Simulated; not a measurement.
# Be5Au, a composed functional: a self-consistent calculation at fixed positions

Program: an electronic-structure code (development build), plane waves with its own PAW datasets. The cell is strained, with displaced atoms. It was generated, and needn't be a real material.

## Input

Lengths are in Å, energies in eV and positions fractional. Keys for the starting density, mixing and convergence are left out.

```yaml
crystal:
  lattice:
    - [-0.028505, 3.079556, 3.054241]
    - [3.028228, -0.012338, 3.038075]
    - [3.019066, 3.054228, -0.003177]
  atoms:
    - { symbol: Be, position: [0.620472, 0.588408, 0.644029] }
    - { symbol: Be, position: [0.09602, 0.629784, 0.665638] }
    - { symbol: Be, position: [0.642336, 0.714743, 0.107464] }
    - { symbol: Be, position: [0.733642, 0.095636, 0.577702] }
    - { symbol: Au, position: [0.022503, 0.950006, 0.021044] }
    - { symbol: Be, position: [0.256764, 0.252086, 0.264283] }
kpoints:
  mp_grid: { grid: [3, 3, 3], shift: [0, 0, 0] }
magnetization:
  spin_polarized: false
scf:
  occupations: { method: fermi_dirac }
hamiltonian:
  pseudopotentials: { kind: paw }
  xc: { exchange: pbesol, correlation: pbesol, exx: { coeff: 0.283 } }
basis:
  ecutwfc: 420
```

## Result

The hybrid ran on the mesh above. Its free energy and density were then corrected to a 5×5×5 mesh, by adding the change that a PBEsol run showed between the two meshes.

- Free energy: -13507.6384 eV per cell, -2251.2731 eV per atom (its zero depends on the PAW datasets)
- Valence electrons: 29
- k-points at the start of the run: 14
- Spin: not polarised

Electrons near each atom are the smooth valence density's integral over a sphere (radii in Å: Be 1.31, Au 1.40). The spheres may overlap, only waves up to 11 Å⁻¹ are summed, and the values aren't ionic charges.

| Atom | Electrons |
|---|---|
| Be 1 | 2.36 |
| Be 2 | 2.53 |
| Be 3 | 2.67 |
| Be 4 | 2.55 |
| Au 5 | 18.30 |
| Be 6 | 1.91 |

Long-wave Fourier components of the smooth valence density, as its integral over the cell times exp(-iG·r), in electrons:

| h k l | d, Å | Re | Im |
|---|---|---|---|
| 1 0 0 | 3.552 | 12.6 | -0.94 |
| 0 1 0 | 3.527 | 11.8 | 4.82 |
| 0 0 1 | 3.513 | 11.9 | -1.21 |
| 1 1 1 | 3.508 | 11.5 | 0.81 |
| 1 0 1 | 3.073 | 10.6 | -3.10 |
| 1 1 0 | 3.048 | 11.1 | 2.16 |
| 0 1 1 | 3.038 | 10.9 | 2.11 |
| 1 -1 0 | 2.174 | 7.41 | -3.41 |
| 2 1 1 | 2.168 | 7.99 | -1.13 |
| 0 1 -1 | 2.159 | 7.33 | 3.61 |
| 1 0 -1 | 2.158 | 7.98 | -0.21 |
| 1 1 2 | 2.147 | 8.03 | -0.78 |
| 1 2 1 | 2.145 | 7.41 | 2.47 |
| 2 0 1 | 1.859 | 5.44 | -2.53 |

This state isn't known to be the ground state.
